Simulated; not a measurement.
# Re2Rb4O8, r2SCAN: a self-consistent calculation at fixed positions

Program: an electronic-structure code (development build), plane waves with its own PAW datasets. The cell is a known structure type with other elements put in, then strained and with its atoms displaced. It was generated, and needn't be a real material.

## Input

Lengths are in Å, energies in eV and positions fractional. Keys for the starting density, mixing and convergence are left out.

```yaml
crystal:
  lattice:
    - [0.012396, 6.161631, -0.005699]
    - [6.29245, -3.068107, 0.043434]
    - [3.289384, 0.01317, -6.978828]
  atoms:
    - { symbol: Re, position: [0.184407, 0.34174, 0.760901] }
    - { symbol: Re, position: [0.829559, 0.667468, 0.222376] }
    - { symbol: Rb, position: [0.50254, 0.02091, 0.749686] }
    - { symbol: Rb, position: [0.485602, 0.968631, 0.219711] }
    - { symbol: O, position: [0.336934, 0.67602, 0.610858] }
    - { symbol: O, position: [0.66307, 0.326796, 0.379111] }
    - { symbol: O, position: [0.107396, 0.169813, 0.643354] }
    - { symbol: O, position: [0.921384, 0.827386, 0.348391] }
    - { symbol: Rb, position: [0.864916, 0.692304, 0.736391] }
    - { symbol: Rb, position: [0.145154, 0.283487, 0.280164] }
    - { symbol: O, position: [0.363857, 0.275139, 0.929861] }
    - { symbol: O, position: [0.083033, 0.717312, 0.081375] }
    - { symbol: O, position: [0.623536, 0.727895, 0.0738] }
    - { symbol: O, position: [0.874283, 0.27722, 0.94318] }
kpoints:
  mp_grid: { grid: [4, 3, 3], shift: [0.0, 0.5, 0.5] }
magnetization:
  spin_polarized: false
scf:
  occupations: { method: methfessel_paxton, width: 0.077 }
  lower_state_search: "off"
hamiltonian:
  pseudopotentials: { kind: paw }
  xc: r2scan
basis:
  ecutwfc: 500
```

## Result

- Free energy: -39424.6382 eV per cell, -2816.0456 eV per atom (its zero depends on the PAW datasets)
- Energy extrapolated to zero smearing: -39424.6359 eV per cell
- Valence electrons: 114
- k-points at the start of the run: 19
- Spin: not polarised

Electrons near each atom are the smooth valence density's integral over a sphere (radii in Å: Re 1.40, Rb 1.40, O 0.95). The spheres may overlap, only waves up to 11 Å⁻¹ are summed, and the values aren't ionic charges.

| Atom | Electrons |
|---|---|
| Re 1 | 14.76 |
| Re 2 | 15.32 |
| Rb 3 | 7.49 |
| Rb 4 | 7.52 |
| O 5 | 5.62 |
| O 6 | 5.59 |
| O 7 | 5.88 |
| O 8 | 5.89 |
| Rb 9 | 7.49 |
| Rb 10 | 7.50 |
| O 11 | 5.73 |
| O 12 | 5.79 |
| O 13 | 5.72 |
| O 14 | 5.52 |

Long-wave Fourier components of the smooth valence density, as its integral over the cell times exp(-iG·r), in electrons:

| h k l | d, Å | Re | Im |
|---|---|---|---|
| 0 0 1 | 7.000 | 7.87 | -0.89 |
| 0 1 1 | 5.773 | 17.8 | 0.27 |
| 0 1 0 | 5.715 | -6.45 | 0.43 |
| 1 0 0 | 5.430 | 10.1 | -1.18 |
| 1 -1 0 | 5.417 | 11.4 | -2.49 |
| 1 0 1 | 4.782 | 20.3 | 1.59 |
| 1 -1 -1 | 4.764 | 16.1 | -0.95 |
| 1 -1 1 | 3.925 | -18.0 | -1.18 |
| 1 0 -1 | 3.925 | -20.8 | 4.63 |
| 0 1 2 | 3.774 | 21.7 | -2.58 |
| 0 1 -1 | 3.725 | -19.9 | 1.95 |
| 0 0 2 | 3.500 | -26.1 | -3.89 |
| 1 1 1 | 3.455 | -9.16 | -0.68 |
| 1 -2 -1 | 3.441 | -6.44 | -1.14 |

This state isn't known to be the ground state.
